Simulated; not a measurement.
# F6KYSnAs, HSE06: a self-consistent calculation at fixed positions

Program: an electronic-structure code (development build), plane waves with its own PAW datasets. The cell is a crystal's, with a point defect. It was generated, and needn't be a real material.

## Input

Lengths are in Å, energies in eV and positions fractional. Keys for the starting density, mixing and convergence are left out.

```yaml
crystal:
  lattice:
    - [-0.022338, 4.330011, 4.323275]
    - [4.306816, -0.026457, 4.327394]
    - [4.31076, 4.338074, -0.0304]
  atoms:
    - { symbol: F, position: [0.781842, 0.226456, 0.213552] }
    - { symbol: F, position: [0.234996, 0.770728, 0.223736] }
    - { symbol: F, position: [0.225264, 0.772138, 0.772394] }
    - { symbol: F, position: [0.77313, 0.227186, 0.776669] }
    - { symbol: F, position: [0.230263, 0.214226, 0.772467] }
    - { symbol: F, position: [0.782889, 0.770528, 0.219438] }
    - { symbol: K, position: [0.497428, 0.506435, 0.507124] }
    - { symbol: "Y", position: [0.002081, 0.001351, 0.00494] }
    - { symbol: Sn, position: [0.255181, 0.245581, 0.252117] }
    - { symbol: As, position: [0.757064, 0.746556, 0.745542] }
kpoints:
  mp_grid: { grid: [2, 2, 2], shift: [0, 0, 0] }
magnetization:
  spin_polarized: false
scf:
  occupations: { method: fermi_dirac }
hamiltonian:
  pseudopotentials: { kind: paw }
  xc: hse06
basis:
  ecutwfc: 420
```

## Result

The hybrid ran on the mesh above. Its free energy and density were then corrected to a 4×4×4 mesh, by adding the change that a PBE run showed between the two meshes.

- Free energy: -21125.7824 eV per cell, -2112.5782 eV per atom (its zero depends on the PAW datasets)
- Valence electrons: 91
- k-points at the start of the run: 8
- Spin: not polarised

Electrons near each atom are the smooth valence density's integral over a sphere (radii in Å: F 0.96, K 1.40, Y 1.40, Sn 1.40, As 1.40). The spheres may overlap, only waves up to 11 Å⁻¹ are summed, and the values aren't ionic charges.

| Atom | Electrons |
|---|---|
| F 1 | 6.84 |
| F 2 | 6.80 |
| F 3 | 6.79 |
| F 4 | 6.79 |
| F 5 | 6.82 |
| F 6 | 6.80 |
| K 7 | 8.06 |
| Y 8 | 10.41 |
| Sn 9 | 11.64 |
| As 10 | 13.37 |

Long-wave Fourier components of the smooth valence density, as its integral over the cell times exp(-iG·r), in electrons:

| h k l | d, Å | Re | Im |
|---|---|---|---|
| 0 0 1 | 5.023 | 7.18 | 2.10 |
| 0 1 0 | 5.017 | 6.92 | 2.23 |
| 1 0 0 | 5.011 | 7.16 | 1.46 |
| 1 1 1 | 4.976 | 7.37 | -1.72 |
| 1 0 1 | 4.347 | 5.15 | 0.55 |
| 1 1 0 | 4.340 | 5.35 | -0.54 |
| 0 1 1 | 4.320 | 5.26 | -1.16 |
| 0 1 -1 | 3.084 | 18.9 | -0.35 |
| 1 0 -1 | 3.071 | 19.0 | 0.66 |
| 1 -1 0 | 3.071 | 18.6 | -1.26 |
| 2 1 1 | 3.059 | 18.7 | -0.80 |
| 1 1 2 | 3.058 | 18.8 | -0.82 |
| 1 2 1 | 3.053 | 18.8 | -1.86 |
| 1 -1 1 | 2.627 | -1.05 | 1.64 |

This state isn't known to be the ground state.
